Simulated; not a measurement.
# O8Li2Fe2P2, a composed functional: a self-consistent calculation at fixed positions

Program: an electronic-structure code (development build), plane waves with its own PAW datasets. The cell matches entry 7222395 of the Crystallography Open Database, at 0.979 times its volume per atom.

## Input

Lengths are in Å, energies in eV and positions fractional. Keys for the starting density, mixing and convergence are left out.

```yaml
crystal:
  lattice:
    - [2.742239, 4.099456, 0.0]
    - [2.742239, -4.099456, 0.0]
    - [0.0, 0.0, -6.115346]
  atoms:
    - { symbol: O, position: [0.695, 0.761, 0.75] }
    - { symbol: O, position: [0.305, 0.239, 0.25] }
    - { symbol: O, position: [0.761, 0.695, 0.25] }
    - { symbol: O, position: [0.239, 0.305, 0.75] }
    - { symbol: Li, position: [0.676, 0.324, 0.75] }
    - { symbol: Li, position: [0.324, 0.676, 0.25] }
    - { symbol: Fe, position: [0.0, 0.0, 0.0] }
    - { symbol: Fe, position: [0.0, 0.0, 0.5] }
    - { symbol: P, position: [0.3504, 0.6496, 0.75] }
    - { symbol: P, position: [0.6496, 0.3504, 0.25] }
    - { symbol: O, position: [0.247, 0.753, 0.957] }
    - { symbol: O, position: [0.753, 0.247, 0.457] }
    - { symbol: O, position: [0.753, 0.247, 0.043] }
    - { symbol: O, position: [0.247, 0.753, 0.543] }
kpoints:
  mp_grid: { grid: [4, 4, 3], shift: [0.0, 0.0, 0.0] }
magnetization:
  spin_polarized: false
scf:
  occupations: { method: gaussian, width: 0.1008 }
  lower_state_search: "off"
hamiltonian:
  pseudopotentials: { kind: paw }
  xc: { exchange: r2scan, correlation: pbesol }
basis:
  ecutwfc: 500
```

## Result

- Free energy: -15481.6915 eV per cell, -1105.8351 eV per atom (its zero depends on the PAW datasets)
- Energy extrapolated to zero smearing: -15481.6915 eV per cell
- Valence electrons: 96
- k-points at the start of the run: 14
- Spin: not polarised

Electrons near each atom are the smooth valence density's integral over a sphere (radii in Å: O 0.95, Li 1.40, Fe 1.40, P 1.39). The spheres may overlap, only waves up to 11 Å⁻¹ are summed, and the values aren't ionic charges.

| Atom | Electrons |
|---|---|
| O 1 | 5.93 |
| O 2 | 5.93 |
| O 3 | 5.93 |
| O 4 | 5.93 |
| Li 5 | 3.49 |
| Li 6 | 3.49 |
| Fe 7 | 15.52 |
| Fe 8 | 15.52 |
| P 9 | 9.58 |
| P 10 | 9.58 |
| O 11 | 5.99 |
| O 12 | 5.99 |
| O 13 | 5.99 |
| O 14 | 5.99 |

Long-wave Fourier components of the smooth valence density, as its integral over the cell times exp(-iG·r), in electrons:

| h k l | d, Å | Re | Im |
|---|---|---|---|
| 0 1 0 | 4.559 | 19.1 | 0.00 |
| 1 0 0 | 4.559 | 19.1 | 0.00 |
| 1 -1 0 | 4.099 | 20.0 | 0.00 |
| 0 1 1 | 3.655 | -5.74 | 0.00 |
| 0 1 -1 | 3.655 | 5.74 | 0.00 |
| 1 0 1 | 3.655 | 5.74 | 0.00 |
| 1 0 -1 | 3.655 | -5.74 | 0.00 |
| 1 -1 1 | 3.405 | -7.98 | 0.00 |
| 1 -1 -1 | 3.405 | 7.98 | 0.00 |
| 0 0 2 | 3.058 | 13.8 | 0.00 |
| 1 1 0 | 2.742 | 28.1 | 0.00 |
| 0 1 2 | 2.539 | 25.7 | 0.00 |
| 0 1 -2 | 2.539 | 25.7 | 0.00 |
| 1 0 2 | 2.539 | 25.7 | 0.00 |

This state isn't known to be the ground state.
